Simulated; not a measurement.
# B2Ru3Er, PBE: a self-consistent calculation at fixed positions

Program: an electronic-structure code (development build), plane waves with its own PAW datasets. The cell matches entry 1510672 of the Crystallography Open Database, at 1.021 times its volume per atom.

## Input

Lengths are in Å, energies in eV and positions fractional. Keys for the starting density, mixing and convergence are left out.

```yaml
crystal:
  lattice:
    - [5.50496702, 0.0, 0.0]
    - [-2.75248351, 4.7674404, 0.0]
    - [0.0, 0.0, 3.03795235]
  atoms:
    - { symbol: B, position: [0.3333, 0.6667, 0.0] }
    - { symbol: B, position: [0.6666, 0.3333, 0.0] }
    - { symbol: Ru, position: [0.5, 0.0, 0.5] }
    - { symbol: Ru, position: [0.5, 0.5, 0.5] }
    - { symbol: Ru, position: [0.0, 0.5, 0.5] }
    - { symbol: Er, position: [0.0, 0.0, 0.0] }
kpoints:
  mp_grid: { grid: [4, 4, 6], shift: [0.0, 0.0, 0.0] }
magnetization:
  spin_polarized: true
scf:
  occupations: { method: fermi_dirac }
hamiltonian:
  pseudopotentials: { kind: paw }
  xc: pbe
basis:
  ecutwfc: 420
```

## Result

- Free energy: -30037.6891 eV per cell, -5006.2815 eV per atom (its zero depends on the PAW datasets)
- Energy extrapolated to zero smearing: -30037.5877 eV per cell
- Valence electrons: 76
- k-points at the start of the run: 52 (the crystal's symmetry wasn't imposed)
- Spin: collinear
- Total spin moment of the cell: about 2.7 μB

Electrons near each atom are the smooth valence density's integral over a sphere (radii in Å: B 1.15, Ru 1.40, Er 1.40). The spheres may overlap, only waves up to 11 Å⁻¹ are summed, and the values aren't ionic charges. The spin moments are the program's own, from other spheres that don't overlap.

| Atom | Electrons | Spin moment, μB |
|---|---|---|
| B 1 | 3.13 | 0.00 |
| B 2 | 3.13 | 0.00 |
| Ru 3 | 15.48 | 0.01 |
| Ru 4 | 15.48 | 0.01 |
| Ru 5 | 15.48 | 0.01 |
| Er 6 | 19.98 | 2.67 |

Long-wave Fourier components of the smooth valence density, as its integral over the cell times exp(-iG·r), in electrons:

| h k l | d, Å | Re | Im |
|---|---|---|---|
| 1 0 0 | 4.767 | 3.00 | 0.00 |
| 1 -1 0 | 4.767 | 3.00 | 0.00 |
| 0 1 0 | 4.767 | 3.00 | 0.00 |
| 0 0 1 | 3.038 | -11.9 | 0.00 |
| 2 -1 0 | 2.752 | 6.94 | 0.00 |
| 1 1 0 | 2.752 | 6.94 | 0.00 |
| 1 -2 0 | 2.752 | 6.94 | 0.00 |
| 1 0 1 | 2.562 | 20.0 | 0.00 |
| 1 0 -1 | 2.562 | 20.0 | 0.00 |
| 1 -1 1 | 2.562 | 20.0 | 0.00 |
| 1 -1 -1 | 2.562 | 20.0 | 0.00 |
| 0 1 1 | 2.562 | 20.0 | 0.00 |
| 0 1 -1 | 2.562 | 20.0 | 0.00 |
| 2 0 0 | 2.384 | 33.6 | 0.00 |

This state isn't known to be the ground state. An open f shell has many self-consistent states, and a run often ends in a higher one.
